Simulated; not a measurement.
# CsZnCl3, r2SCAN: a self-consistent calculation at fixed positions

Program: an electronic-structure code (development build), plane waves with its own PAW datasets. The cell is disordered. It was generated, and needn't be a real material.

## Input

Lengths are in Å, energies in eV and positions fractional. Keys for the starting density, mixing and convergence are left out.

```yaml
crystal:
  lattice:
    - [6.389157, -0.627131, -0.499034]
    - [-0.197861, 4.435649, -1.34687]
    - [1.250658, -0.231828, 5.066045]
  atoms:
    - { symbol: Cs, position: [0.889102, 0.422294, 0.619507] }
    - { symbol: Zn, position: [0.485314, 0.192469, 0.089448] }
    - { symbol: Cl, position: [0.589016, 0.770597, 0.3355] }
    - { symbol: Cl, position: [0.276947, 0.999599, 0.665219] }
    - { symbol: Cl, position: [0.376787, 0.607228, 0.871812] }
kpoints:
  mp_grid: { grid: [3, 4, 4], shift: [0.5, 0.0, 0.0] }
magnetization:
  spin_polarized: false
scf:
  occupations: { method: gaussian, width: 0.0934 }
  lower_state_search: "off"
hamiltonian:
  pseudopotentials: { kind: paw }
  xc: r2scan
basis:
  ecutwfc: 500
```

## Result

- Free energy: -12265.1557 eV per cell, -2453.0311 eV per atom (its zero depends on the PAW datasets)
- Energy extrapolated to zero smearing: -12265.1548 eV per cell
- Valence electrons: 42
- k-points at the start of the run: 26
- Spin: not polarised

Electrons near each atom are the smooth valence density's integral over a sphere (radii in Å: Cs 1.40, Zn 1.40, Cl 1.28). The spheres may overlap, only waves up to 11 Å⁻¹ are summed, and the values aren't ionic charges.

| Atom | Electrons |
|---|---|
| Cs 1 | 6.69 |
| Zn 2 | 10.71 |
| Cl 3 | 6.23 |
| Cl 4 | 6.27 |
| Cl 5 | 6.22 |

Long-wave Fourier components of the smooth valence density, as its integral over the cell times exp(-iG·r), in electrons:

| h k l | d, Å | Re | Im |
|---|---|---|---|
| 1 0 0 | 6.337 | -16.0 | -3.73 |
| 0 0 1 | 4.876 | 2.59 | 2.52 |
| 0 1 0 | 4.365 | 0.68 | -3.09 |
| 1 0 1 | 4.151 | -4.29 | 3.64 |
| 0 1 -1 | 3.944 | 1.65 | -2.56 |
| 1 -1 0 | 3.703 | -4.76 | -5.68 |
| 1 -1 1 | 3.631 | 0.66 | -6.86 |
| 1 0 -1 | 3.630 | -15.8 | -11.1 |
| 1 1 0 | 3.495 | -4.57 | -2.71 |
| 2 0 0 | 3.168 | 7.14 | 6.32 |
| 1 1 -1 | 3.122 | -4.82 | 6.92 |
| 2 0 1 | 2.842 | 0.72 | -5.09 |
| 0 1 1 | 2.831 | -1.27 | -8.19 |
| 2 -1 1 | 2.700 | 11.2 | 5.91 |

This state isn't known to be the ground state.
